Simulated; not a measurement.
# In4Al, PBE: a self-consistent calculation at fixed positions

Program: an electronic-structure code (development build), plane waves with its own PAW datasets. The cell is a crystal's, with a point defect. It was generated, and needn't be a real material.

## Input

Lengths are in Å, energies in eV and positions fractional. Keys for the starting density, mixing and convergence are left out.

```yaml
crystal:
  lattice:
    - [1.6831, 1.718543, 2.582805]
    - [5.104336, -1.766703, -2.587319]
    - [1.662458, 5.204833, -2.601559]
  atoms:
    - { symbol: In, position: [0.95639, 0.995284, 0.010657] }
    - { symbol: In, position: [0.465041, 0.470546, 0.011706] }
    - { symbol: In, position: [0.778648, 0.245063, 0.519938] }
    - { symbol: In, position: [0.236336, 0.792778, 0.483451] }
    - { symbol: Al, position: [0.512793, 0.139984, 0.247337] }
kpoints:
  mp_grid: { grid: [5, 3, 3], shift: [0.5, 0.5, 0.0] }
magnetization:
  spin_polarized: false
scf:
  occupations: { method: fermi_dirac }
  lower_state_search: "off"
hamiltonian:
  pseudopotentials: { kind: paw }
  xc: pbe
basis:
  ecutwfc: 420
```

## Result

- Free energy: -22923.6222 eV per cell, -4584.7244 eV per atom (its zero depends on the PAW datasets)
- Energy extrapolated to zero smearing: -22923.5807 eV per cell
- Valence electrons: 55
- k-points at the start of the run: 23
- Spin: not polarised

Electrons near each atom are the smooth valence density's integral over a sphere (radii in Å: In 1.40, Al 1.40). The spheres may overlap, only waves up to 11 Å⁻¹ are summed, and the values aren't ionic charges.

| Atom | Electrons |
|---|---|
| In 1 | 11.65 |
| In 2 | 11.52 |
| In 3 | 11.61 |
| In 4 | 11.50 |
| Al 5 | 3.17 |

Long-wave Fourier components of the smooth valence density, as its integral over the cell times exp(-iG·r), in electrons:

| h k l | d, Å | Re | Im |
|---|---|---|---|
| 0 1 0 | 5.878 | 4.74 | -3.65 |
| 0 0 1 | 5.781 | 0.12 | -3.26 |
| 0 1 1 | 4.563 | -1.80 | -2.39 |
| 0 1 -1 | 3.788 | -3.51 | -0.21 |
| 1 0 0 | 3.414 | 1.21 | 0.46 |
| 1 0 1 | 3.323 | -3.99 | 1.54 |
| 1 -1 0 | 3.084 | -0.08 | 0.63 |
| 0 2 0 | 2.939 | 0.46 | 5.96 |
| 1 1 1 | 2.908 | 0.13 | 6.91 |
| 0 0 2 | 2.891 | 28.1 | -2.35 |
| 1 -1 1 | 2.878 | 27.4 | 2.18 |
| 0 2 1 | 2.840 | 27.2 | -1.36 |
| 1 1 0 | 2.836 | 27.2 | 3.01 |
| 0 1 2 | 2.807 | -1.40 | -0.56 |

This state isn't known to be the ground state.
